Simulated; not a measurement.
# F9Co3Cs3, a composed functional: a self-consistent calculation at fixed positions

Program: an electronic-structure code (development build), plane waves with its own PAW datasets. The cell is strained, with displaced atoms. It was generated, and needn't be a real material.

## Input

Lengths are in Å, energies in eV and positions fractional. Keys for the starting density, mixing and convergence are left out.

```yaml
crystal:
  lattice:
    - [3.200067, 5.405057, 0.008932]
    - [-3.196413, 5.402947, 0.019357]
    - [-3.210315, 1.820149, 7.666442]
  atoms:
    - { symbol: F, position: [0.702624, 0.024727, 0.67356] }
    - { symbol: F, position: [0.308052, 0.071799, 0.642217] }
    - { symbol: F, position: [0.631674, 0.637073, 0.684699] }
    - { symbol: F, position: [0.734261, 0.019078, 0.302716] }
    - { symbol: F, position: [0.269318, 0.037704, 0.286578] }
    - { symbol: F, position: [0.334046, 0.395056, 0.293677] }
    - { symbol: Co, position: [0.473841, 0.981139, 0.52425] }
    - { symbol: Cs, position: [0.95594, 0.990173, 0.015367] }
    - { symbol: F, position: [0.473587, 0.47991, 0.995597] }
    - { symbol: F, position: [0.031025, 0.470709, 0.993644] }
    - { symbol: F, position: [0.566608, 0.940908, 0.040868] }
    - { symbol: Co, position: [0.39393, 0.227988, 0.118583] }
    - { symbol: Co, position: [0.587943, 0.748155, 0.865852] }
    - { symbol: Cs, position: [0.192873, 0.56573, 0.663536] }
    - { symbol: Cs, position: [0.757468, 0.443301, 0.329898] }
kpoints:
  mp_grid: { grid: [4, 4, 3], shift: [0.0, 0.5, 0.5] }
magnetization:
  spin_polarized: false
scf:
  occupations: { method: fermi_dirac }
  lower_state_search: "off"
hamiltonian:
  pseudopotentials: { kind: paw }
  xc: { exchange: r2scan, correlation: pbe }
basis:
  ecutwfc: 500
```

## Result

- Free energy: -39740.2954 eV per cell, -2649.3530 eV per atom (its zero depends on the PAW datasets)
- Energy extrapolated to zero smearing: -39740.1065 eV per cell
- Valence electrons: 141
- k-points at the start of the run: 24
- Spin: not polarised

Electrons near each atom are the smooth valence density's integral over a sphere (radii in Å: F 0.96, Co 1.39, Cs 1.40). The spheres may overlap, only waves up to 11 Å⁻¹ are summed, and the values aren't ionic charges.

| Atom | Electrons |
|---|---|
| F 1 | 6.72 |
| F 2 | 7.05 |
| F 3 | 6.82 |
| F 4 | 6.72 |
| F 5 | 6.74 |
| F 6 | 6.72 |
| Co 7 | 18.34 |
| Cs 8 | 6.72 |
| F 9 | 6.79 |
| F 10 | 6.71 |
| F 11 | 6.76 |
| Co 12 | 16.97 |
| Co 13 | 16.36 |
| Cs 14 | 6.70 |
| Cs 15 | 6.71 |

Long-wave Fourier components of the smooth valence density, as its integral over the cell times exp(-iG·r), in electrons:

| h k l | d, Å | Re | Im |
|---|---|---|---|
| 0 0 1 | 7.656 | 11.1 | -0.80 |
| 0 1 1 | 5.358 | -48.4 | -2.80 |
| 1 0 0 | 5.354 | -50.7 | -2.05 |
| 1 1 0 | 5.254 | -41.4 | 0.48 |
| 1 0 -1 | 4.965 | 13.4 | 6.77 |
| 0 1 0 | 4.952 | 20.6 | -2.27 |
| 1 1 1 | 4.899 | 20.9 | 3.63 |
| 0 1 2 | 3.984 | -12.7 | -12.1 |
| 1 0 1 | 3.974 | -11.8 | -2.00 |
| 1 1 -1 | 3.925 | -15.5 | 8.87 |
| 0 0 2 | 3.828 | 5.48 | -12.9 |
| 1 0 -2 | 3.528 | 10.9 | -11.3 |
| 0 1 -1 | 3.517 | 10.8 | 2.01 |
| 1 1 2 | 3.509 | 8.36 | 12.3 |

This state isn't known to be the ground state.
